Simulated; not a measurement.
# SrPdO2, r2SCAN with spin-orbit coupling: a self-consistent calculation at fixed positions

Program: an electronic-structure code (development build), plane waves with its own PAW datasets. The cell is a known structure type with other elements put in, then strained and with its atoms displaced. It was generated, and needn't be a real material.

## Input

Lengths are in Å, energies in eV and positions fractional. Keys for the starting density, mixing and convergence are left out.

```yaml
crystal:
  lattice:
    - [3.920149, -0.070781, -0.029972]
    - [-0.070781, 3.968096, 0.013984]
    - [-0.02584, 0.012056, 3.383609]
  atoms:
    - { symbol: Sr, position: [0.539814, 0.480787, 0.501693] }
    - { symbol: Pd, position: [0.984546, 0.01738, 0.053709], spin: 1, spin_axis: [-0.00764, 0.00356, 0.99996] }
    - { symbol: O, position: [0.471892, 0.025724, 0.010851] }
    - { symbol: O, position: [0.998769, 0.540009, 0.016403] }
kpoints:
  mp_grid: { grid: [5, 5, 5], shift: [0.5, 0.5, 0.0] }
magnetization:
  noncollinear: true
  spin_orbit: true
scf:
  occupations: { method: fermi_dirac, width: 0.0338 }
hamiltonian:
  pseudopotentials: { kind: paw_fr }
  xc: r2scan
basis:
  ecutwfc: 500
```

## Result

- Free energy: -11667.9217 eV per cell, -2916.9804 eV per atom (its zero depends on the PAW datasets)
- Energy extrapolated to zero smearing: -11667.9209 eV per cell
- Valence electrons: 40
- k-points at the start of the run: 125
- Spin: spinor wavefunctions, with every site's spin moment under 0.01 μB

Electrons near each atom are the smooth valence density's integral over a sphere (radii in Å: Sr 1.40, Pd 1.40, O 0.95). The spheres may overlap, only waves up to 11 Å⁻¹ are summed, and the values aren't ionic charges.

| Atom | Electrons |
|---|---|
| Sr 1 | 8.19 |
| Pd 2 | 17.88 |
| O 3 | 5.78 |
| O 4 | 5.78 |

Long-wave Fourier components of the smooth valence density, as its integral over the cell times exp(-iG·r), in electrons:

| h k l | d, Å | Re | Im |
|---|---|---|---|
| 0 1 0 | 3.966 | 7.64 | -1.80 |
| 1 0 0 | 3.918 | 7.77 | 1.98 |
| 0 0 1 | 3.383 | 16.1 | -4.91 |
| 1 -1 0 | 2.838 | 6.62 | -1.87 |
| 1 1 0 | 2.739 | 6.54 | 0.31 |
| 0 1 1 | 2.583 | 13.0 | -3.47 |
| 1 0 -1 | 2.580 | 12.9 | 2.83 |
| 0 1 -1 | 2.566 | 13.5 | 2.98 |
| 1 0 1 | 2.542 | 13.2 | -4.14 |
| 1 -1 -1 | 2.192 | -1.81 | 2.83 |
| 1 -1 1 | 2.158 | -0.92 | -1.50 |
| 1 1 -1 | 2.135 | -1.55 | 3.14 |
| 1 1 1 | 2.123 | -1.42 | -1.11 |
| 0 2 0 | 1.983 | 15.0 | -3.53 |

This state isn't known to be the ground state.
